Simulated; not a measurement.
# Nd4CoGe4Ni2, PBE: a self-consistent calculation at fixed positions

Program: an electronic-structure code (development build), plane waves with its own PAW datasets. The cell is a known structure type with other elements put in, then strained and with its atoms displaced. It was generated, and needn't be a real material.

## Input

Lengths are in Å, energies in eV and positions fractional. Keys for the starting density, mixing and convergence are left out.

```yaml
crystal:
  lattice:
    - [-0.001518, 4.167863, -0.003218]
    - [7.641765, -2.086703, 0.010502]
    - [2.209769, 0.004262, -6.561956]
  atoms:
    - { symbol: Nd, position: [0.420778, 0.81091, 0.399352] }
    - { symbol: Nd, position: [0.569155, 0.227625, 0.605388] }
    - { symbol: Nd, position: [0.309535, 0.671437, 0.905298] }
    - { symbol: Nd, position: [0.596019, 0.295201, 0.082035] }
    - { symbol: Co, position: [0.954246, 0.005181, 0.987196] }
    - { symbol: Ge, position: [0.20698, 0.446269, 0.712837] }
    - { symbol: Ge, position: [0.760197, 0.598029, 0.275808] }
    - { symbol: Ge, position: [0.102364, 0.190011, 0.315469] }
    - { symbol: Ge, position: [0.949047, 0.910099, 0.598185] }
    - { symbol: Ni, position: [0.152091, 0.421684, 0.369235] }
    - { symbol: Ni, position: [0.792754, 0.552804, 0.638608] }
kpoints:
  mp_grid: { grid: [5, 3, 3], shift: [0.0, 0.0, 0.0] }
magnetization:
  spin_polarized: false
scf:
  occupations: { method: fermi_dirac }
  lower_state_search: "off"
hamiltonian:
  pseudopotentials: { kind: paw }
  xc: pbe
basis:
  ecutwfc: 420
```

## Result

- Free energy: -63304.6261 eV per cell, -5754.9660 eV per atom (its zero depends on the PAW datasets)
- Energy extrapolated to zero smearing: -63303.5888 eV per cell
- Valence electrons: 165
- k-points at the start of the run: 23
- Spin: not polarised

Electrons near each atom are the smooth valence density's integral over a sphere (radii in Å: Nd 1.40, Co 1.39, Ge 1.40, Ni 1.38). The spheres may overlap, only waves up to 11 Å⁻¹ are summed, and the values aren't ionic charges.

| Atom | Electrons |
|---|---|
| Nd 1 | 11.75 |
| Nd 2 | 11.75 |
| Nd 3 | 11.74 |
| Nd 4 | 11.82 |
| Co 5 | 16.11 |
| Ge 6 | 13.69 |
| Ge 7 | 13.23 |
| Ge 8 | 14.00 |
| Ge 9 | 13.23 |
| Ni 10 | 18.43 |
| Ni 11 | 18.20 |

Long-wave Fourier components of the smooth valence density, as its integral over the cell times exp(-iG·r), in electrons:

| h k l | d, Å | Re | Im |
|---|---|---|---|
| 0 1 0 | 7.244 | -25.1 | -6.68 |
| 0 0 1 | 6.564 | -26.0 | -1.61 |
| 0 1 1 | 5.884 | 6.69 | -2.99 |
| 0 1 -1 | 4.240 | 28.5 | 1.65 |
| 1 -1 0 | 4.007 | 19.6 | 5.75 |
| 1 0 0 | 4.004 | 23.5 | -0.26 |
| 0 2 1 | 3.709 | -3.28 | 5.18 |
| 0 2 0 | 3.622 | 17.3 | 2.29 |
| 1 0 1 | 3.563 | -9.46 | 0.86 |
| 1 -1 -1 | 3.560 | -6.34 | 7.16 |
| 0 1 2 | 3.427 | 26.2 | 3.37 |
| 1 -1 1 | 3.296 | 11.0 | -2.33 |
| 1 0 -1 | 3.290 | 0.88 | 2.38 |
| 0 0 2 | 3.282 | -2.44 | -0.88 |

This state isn't known to be the ground state.
